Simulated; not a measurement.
# Bi2O4BrEr, PBE: a self-consistent calculation at fixed positions

Program: an electronic-structure code (development build), plane waves with its own PAW datasets. The cell is a known structure type with other elements put in, then strained and with its atoms displaced. It was generated, and needn't be a real material.

## Input

Lengths are in Å, energies in eV and positions fractional. Keys for the starting density, mixing and convergence are left out.

```yaml
crystal:
  lattice:
    - [3.85543, 0.001152, 0.001197]
    - [0.001152, 3.854657, -0.00065]
    - [0.002756, -0.001496, 8.873219]
  atoms:
    - { symbol: Bi, position: [0.503539, 0.552561, 0.722056] }
    - { symbol: Bi, position: [0.492031, 0.501558, 0.282403] }
    - { symbol: O, position: [0.483689, 0.022787, 0.845945] }
    - { symbol: O, position: [0.005754, 0.42936, 0.845224] }
    - { symbol: O, position: [0.533721, 0.005584, 0.148991] }
    - { symbol: O, position: [0.991238, 0.498123, 0.154224] }
    - { symbol: Br, position: [0.011684, 0.999107, 0.500129] }
    - { symbol: Er, position: [0.025625, 0.005062, 0.991275] }
kpoints:
  mp_grid: { grid: [5, 5, 2], shift: [0.5, 0.5, 0.0] }
magnetization:
  spin_polarized: false
scf:
  occupations: { method: fermi_dirac }
  lower_state_search: "off"
hamiltonian:
  pseudopotentials: { kind: paw }
  xc: pbe
basis:
  ecutwfc: 420
```

## Result

- Free energy: -41935.6439 eV per cell, -5241.9555 eV per atom (its zero depends on the PAW datasets)
- Energy extrapolated to zero smearing: -41935.3543 eV per cell
- Valence electrons: 83
- k-points at the start of the run: 26
- Spin: not polarised

Electrons near each atom are the smooth valence density's integral over a sphere (radii in Å: Bi 1.40, O 0.95, Br 1.40, Er 1.40). The spheres may overlap, only waves up to 11 Å⁻¹ are summed, and the values aren't ionic charges.

| Atom | Electrons |
|---|---|
| Bi 1 | 12.77 |
| Bi 2 | 12.73 |
| O 3 | 5.73 |
| O 4 | 5.71 |
| O 5 | 5.66 |
| O 6 | 5.67 |
| Br 7 | 6.11 |
| Er 8 | 20.15 |

Long-wave Fourier components of the smooth valence density, as its integral over the cell times exp(-iG·r), in electrons:

| h k l | d, Å | Re | Im |
|---|---|---|---|
| 0 0 1 | 8.873 | 22.5 | 1.30 |
| 0 0 2 | 4.437 | -4.95 | 2.31 |
| 1 0 0 | 3.855 | 1.28 | -2.59 |
| 0 1 0 | 3.855 | 2.32 | -0.43 |
| 1 0 1 | 3.537 | 16.6 | -1.18 |
| 0 1 -1 | 3.536 | 16.7 | -4.54 |
| 1 0 -1 | 3.535 | 14.4 | -2.49 |
| 0 1 1 | 3.535 | 15.5 | -1.04 |
| 0 0 3 | 2.958 | 2.46 | 1.55 |
| 1 0 2 | 2.911 | 32.5 | -1.28 |
| 0 1 -2 | 2.910 | 27.7 | -3.06 |
| 0 1 2 | 2.909 | 33.7 | -0.50 |
| 1 0 -2 | 2.909 | 28.2 | -3.55 |
| 1 1 0 | 2.727 | 12.9 | -5.68 |

This state isn't known to be the ground state.
